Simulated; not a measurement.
# Cs2NaCrF6, r2SCAN +U: a self-consistent calculation at fixed positions

Program: an electronic-structure code (development build), plane waves with its own PAW datasets. The cell is a slab in vacuum. It was generated, and needn't be a real material.

## Input

Lengths are in Å, energies in eV and positions fractional. Keys for the starting density, mixing and convergence are left out.

```yaml
crystal:
  lattice:
    - [6.03517, 0.0, 0.0]
    - [2.989613, 5.233571, 0.0]
    - [0.0, 0.0, 20.91824459]
  atoms:
    - { symbol: Cs, position: [0.455076, 0.469084, 0.52549955], spin: 0.6 }
    - { symbol: Cs, position: [0.772803, 0.791415, 0.40634385], spin: 0.6 }
    - { symbol: Na, position: [0.780116, 0.799984, 0.59365615], spin: 0.6 }
    - { symbol: Cr, position: [0.149526, 0.130655, 0.46964433], spin: -0.26 }
    - { symbol: F, position: [0.280469, 0.275907, 0.41409212], spin: 0.6 }
    - { symbol: F, position: [0.956727, 0.462534, 0.52328435], spin: 0.6 }
    - { symbol: F, position: [0.970252, 0.010048, 0.52564901], spin: 0.6 }
    - { symbol: F, position: [0.291818, 0.819511, 0.41223109], spin: 0.6 }
    - { symbol: F, position: [0.434716, 0.976202, 0.51833169], spin: 0.6 }
    - { symbol: F, position: [0.778097, 0.297285, 0.4125969], spin: 0.6 }
kpoints:
  mp_grid: { grid: [4, 4, 1], shift: [0.0, 0.0, 0.0] }
magnetization:
  spin_polarized: true
scf:
  occupations: { method: fermi_dirac }
  lower_state_search: "off"
hamiltonian:
  pseudopotentials: { kind: paw }
  xc: r2scan
  hubbard:
    projectors: all-electron-ortho-atomic
    sites: [{ species: Cr, l: d, u: 3.83, j: 0.77 }]
efield:
  axis: 3
  dipole_correction: true
  amplitude: 0.255
basis:
  ecutwfc: 500
```

## Result

- Free energy: -21111.0026 eV per cell, -2111.1003 eV per atom (its zero depends on the PAW datasets)
- Valence electrons: 83
- Spin: collinear
- Total spin moment of the cell: about -3.0 μB

Electrons near each atom are the smooth valence density's integral over a sphere (radii in Å: Cs 1.40, Na 1.40, Cr 1.40, F 0.96). The spheres may overlap, only waves up to 11 Å⁻¹ are summed, and the values aren't ionic charges. The spin moments are the program's own, from other spheres that don't overlap.

| Atom | Electrons | Spin moment, μB |
|---|---|---|
| Cs 1 | 6.69 | 0.00 |
| Cs 2 | 6.71 | 0.00 |
| Na 3 | 8.16 | 0.00 |
| Cr 4 | 13.85 | -2.30 |
| F 5 | 6.75 | -0.03 |
| F 6 | 6.73 | -0.01 |
| F 7 | 6.74 | -0.01 |
| F 8 | 6.70 | -0.01 |
| F 9 | 6.80 | -0.03 |
| F 10 | 6.68 | 0.01 |

Eigenvalues of the Hubbard occupation matrices (spin up; spin down):

- Cr 4 3d: 0.07 0.08 0.08 0.19 0.21; 0.21 0.23 0.97 0.98 0.98

Long-wave Fourier components of the smooth valence density, as its integral over the cell times exp(-iG·r), in electrons:

| h k l | d, Å | Re | Im |
|---|---|---|---|
| 0 0 1 | 20.918 | -75.6 | -9.44 |
| 0 0 2 | 10.459 | 56.2 | 15.0 |
| 0 0 3 | 6.973 | -31.3 | -14.5 |
| 1 0 0 | 5.240 | 8.50 | -3.53 |
| 0 1 0 | 5.234 | 12.4 | -4.48 |
| 0 0 4 | 5.230 | 8.72 | 8.52 |
| 1 1 0 | 5.216 | -9.03 | -13.5 |
| 1 0 1 | 5.083 | -14.0 | 5.05 |
| 1 0 -1 | 5.083 | -2.40 | 4.29 |
| 0 1 1 | 5.077 | -17.3 | 4.50 |
| 0 1 -1 | 5.077 | -6.02 | 6.43 |
| 1 1 1 | 5.061 | 2.54 | 11.0 |
| 1 1 -1 | 5.061 | 13.0 | 16.0 |
| 1 0 2 | 4.685 | 17.9 | -7.96 |

This state isn't known to be the ground state.
